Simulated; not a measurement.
# Nb5Sr2O9, r2SCAN: a self-consistent calculation at fixed positions

Program: an electronic-structure code (development build), plane waves with its own PAW datasets. The cell matches entry 1559554 of the Crystallography Open Database, at 1.002 times its volume per atom.

## Input

Lengths are in Å, energies in eV and positions fractional. Keys for the starting density, mixing and convergence are left out.

```yaml
crystal:
  lattice:
    - [4.143952, 0.0, 0.0]
    - [0.0, 4.143952, 0.0]
    - [0.0, 0.0, 12.050037]
  atoms:
    - { symbol: Nb, position: [0.0, 0.5, 0.5] }
    - { symbol: Nb, position: [0.5, 0.0, 0.5] }
    - { symbol: Nb, position: [0.5, 0.5, 0.328] }
    - { symbol: Nb, position: [0.5, 0.5, 0.672] }
    - { symbol: Nb, position: [0.5, 0.5, 0.0] }
    - { symbol: Sr, position: [0.0, 0.0, 0.1694] }
    - { symbol: Sr, position: [0.0, 0.0, 0.8306] }
    - { symbol: O, position: [0.5, 0.0, 0.0] }
    - { symbol: O, position: [0.0, 0.5, 0.0] }
    - { symbol: O, position: [0.5, 0.5, 0.165] }
    - { symbol: O, position: [0.5, 0.5, 0.835] }
    - { symbol: O, position: [0.5, 0.0, 0.329] }
    - { symbol: O, position: [0.0, 0.5, 0.329] }
    - { symbol: O, position: [0.5, 0.0, 0.671] }
    - { symbol: O, position: [0.0, 0.5, 0.671] }
    - { symbol: O, position: [0.0, 0.0, 0.5] }
kpoints:
  mp_grid: { grid: [4, 4, 2], shift: [0.0, 0.0, 0.5] }
magnetization:
  spin_polarized: false
scf:
  occupations: { method: fermi_dirac }
  lower_state_search: "off"
hamiltonian:
  pseudopotentials: { kind: paw }
  xc: r2scan
basis:
  ecutwfc: 500
```

## Result

- Free energy: -35066.2783 eV per cell, -2191.6424 eV per atom (its zero depends on the PAW datasets)
- Energy extrapolated to zero smearing: -35066.2140 eV per cell
- Valence electrons: 139
- k-points at the start of the run: 6
- Spin: not polarised

Electrons near each atom are the smooth valence density's integral over a sphere (radii in Å: Nb 1.40, Sr 1.40, O 0.95). The spheres may overlap, only waves up to 11 Å⁻¹ are summed, and the values aren't ionic charges.

| Atom | Electrons |
|---|---|
| Nb 1 | 11.87 |
| Nb 2 | 11.87 |
| Nb 3 | 11.89 |
| Nb 4 | 11.89 |
| Nb 5 | 11.81 |
| Sr 6 | 7.97 |
| Sr 7 | 7.97 |
| O 8 | 5.74 |
| O 9 | 5.74 |
| O 10 | 5.81 |
| O 11 | 5.81 |
| O 12 | 5.83 |
| O 13 | 5.83 |
| O 14 | 5.83 |
| O 15 | 5.83 |
| O 16 | 5.89 |

Long-wave Fourier components of the smooth valence density, as its integral over the cell times exp(-iG·r), in electrons:

| h k l | d, Å | Re | Im |
|---|---|---|---|
| 0 0 1 | 12.050 | -14.4 | 0.00 |
| 0 0 2 | 6.025 | 11.4 | 0.00 |
| 0 1 0 | 4.144 | -19.7 | 0.00 |
| 1 0 0 | 4.144 | -19.7 | 0.00 |
| 0 0 3 | 4.017 | 11.3 | 0.00 |
| 0 1 1 | 3.919 | -4.53 | 0.00 |
| 0 1 -1 | 3.919 | -4.53 | 0.00 |
| 1 0 1 | 3.919 | -4.53 | 0.00 |
| 1 0 -1 | 3.919 | -4.53 | 0.00 |
| 0 1 2 | 3.414 | 4.45 | 0.00 |
| 0 1 -2 | 3.414 | 4.45 | 0.00 |
| 1 0 2 | 3.414 | 4.45 | 0.00 |
| 1 0 -2 | 3.414 | 4.45 | 0.00 |
| 0 0 4 | 3.013 | 12.9 | 0.00 |

This state isn't known to be the ground state.
